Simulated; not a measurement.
# O2Ru4Mn4Bi4, PBE: a self-consistent calculation at fixed positions

Program: an electronic-structure code (development build), plane waves with its own PAW datasets. The cell is a known structure type with other elements put in, then strained and with its atoms displaced. It was generated, and needn't be a real material.

## Input

Lengths are in Å, energies in eV and positions fractional. Keys for the starting density, mixing and convergence are left out.

```yaml
crystal:
  lattice:
    - [2.223806, 3.802013, -0.027375]
    - [-2.145914, 3.757041, -0.019028]
    - [-0.034927, -0.112101, 18.333992]
  atoms:
    - { symbol: O, position: [0.29044, 0.369125, 0.748304] }
    - { symbol: O, position: [0.662596, 0.684, 0.253134] }
    - { symbol: Ru, position: [0.023744, 0.973163, 0.004101] }
    - { symbol: Ru, position: [0.012885, 0.972661, 0.502434] }
    - { symbol: Mn, position: [0.344485, 0.348607, 0.653217] }
    - { symbol: Mn, position: [0.666377, 0.64809, 0.143086] }
    - { symbol: Mn, position: [0.35248, 0.327369, 0.850289] }
    - { symbol: Mn, position: [0.679468, 0.68645, 0.348768] }
    - { symbol: Bi, position: [0.331916, 0.356247, 0.387399] }
    - { symbol: Bi, position: [0.65527, 0.671463, 0.889286] }
    - { symbol: Bi, position: [0.349746, 0.299463, 0.113375] }
    - { symbol: Bi, position: [0.654752, 0.689069, 0.612175] }
    - { symbol: Ru, position: [0.002167, 0.998336, 0.246834] }
    - { symbol: Ru, position: [0.999885, 0.990394, 0.749185] }
kpoints:
  mp_grid: { grid: [5, 5, 1], shift: [0.5, 0.0, 0.5] }
magnetization:
  spin_polarized: false
scf:
  occupations: { method: fermi_dirac }
  lower_state_search: "off"
hamiltonian:
  pseudopotentials: { kind: paw }
  xc: pbe
basis:
  ecutwfc: 420
```

## Result

- Free energy: -89811.7123 eV per cell, -6415.1223 eV per atom (its zero depends on the PAW datasets)
- Energy extrapolated to zero smearing: -89811.2209 eV per cell
- Valence electrons: 196
- k-points at the start of the run: 13
- Spin: not polarised

Electrons near each atom are the smooth valence density's integral over a sphere (radii in Å: O 0.95, Ru 1.40, Mn 1.40, Bi 1.40). The spheres may overlap, only waves up to 11 Å⁻¹ are summed, and the values aren't ionic charges.

| Atom | Electrons |
|---|---|
| O 1 | 5.62 |
| O 2 | 5.58 |
| Ru 3 | 14.55 |
| Ru 4 | 14.56 |
| Mn 5 | 14.97 |
| Mn 6 | 14.53 |
| Mn 7 | 14.68 |
| Mn 8 | 14.98 |
| Bi 9 | 12.90 |
| Bi 10 | 12.90 |
| Bi 11 | 12.94 |
| Bi 12 | 12.90 |
| Ru 13 | 14.57 |
| Ru 14 | 14.60 |

Long-wave Fourier components of the smooth valence density, as its integral over the cell times exp(-iG·r), in electrons:

| h k l | d, Å | Re | Im |
|---|---|---|---|
| 0 0 1 | 18.333 | 0.96 | 0.10 |
| 0 0 2 | 9.166 | -19.9 | -2.15 |
| 0 0 3 | 6.111 | 0.99 | -2.16 |
| 0 0 4 | 4.583 | -22.1 | -1.75 |
| 1 0 0 | 3.817 | -3.96 | -1.96 |
| 1 1 0 | 3.779 | -0.35 | 4.26 |
| 0 1 0 | 3.749 | -0.72 | 6.59 |
| 1 0 -1 | 3.743 | -21.4 | 1.33 |
| 1 0 1 | 3.729 | 18.0 | -1.51 |
| 1 1 -1 | 3.710 | 20.7 | -6.11 |
| 1 1 1 | 3.692 | -19.7 | -1.45 |
| 0 1 -1 | 3.675 | -16.7 | -0.94 |
| 0 1 1 | 3.671 | 18.2 | -4.33 |
| 0 0 5 | 3.667 | -4.28 | 0.09 |

This state isn't known to be the ground state.
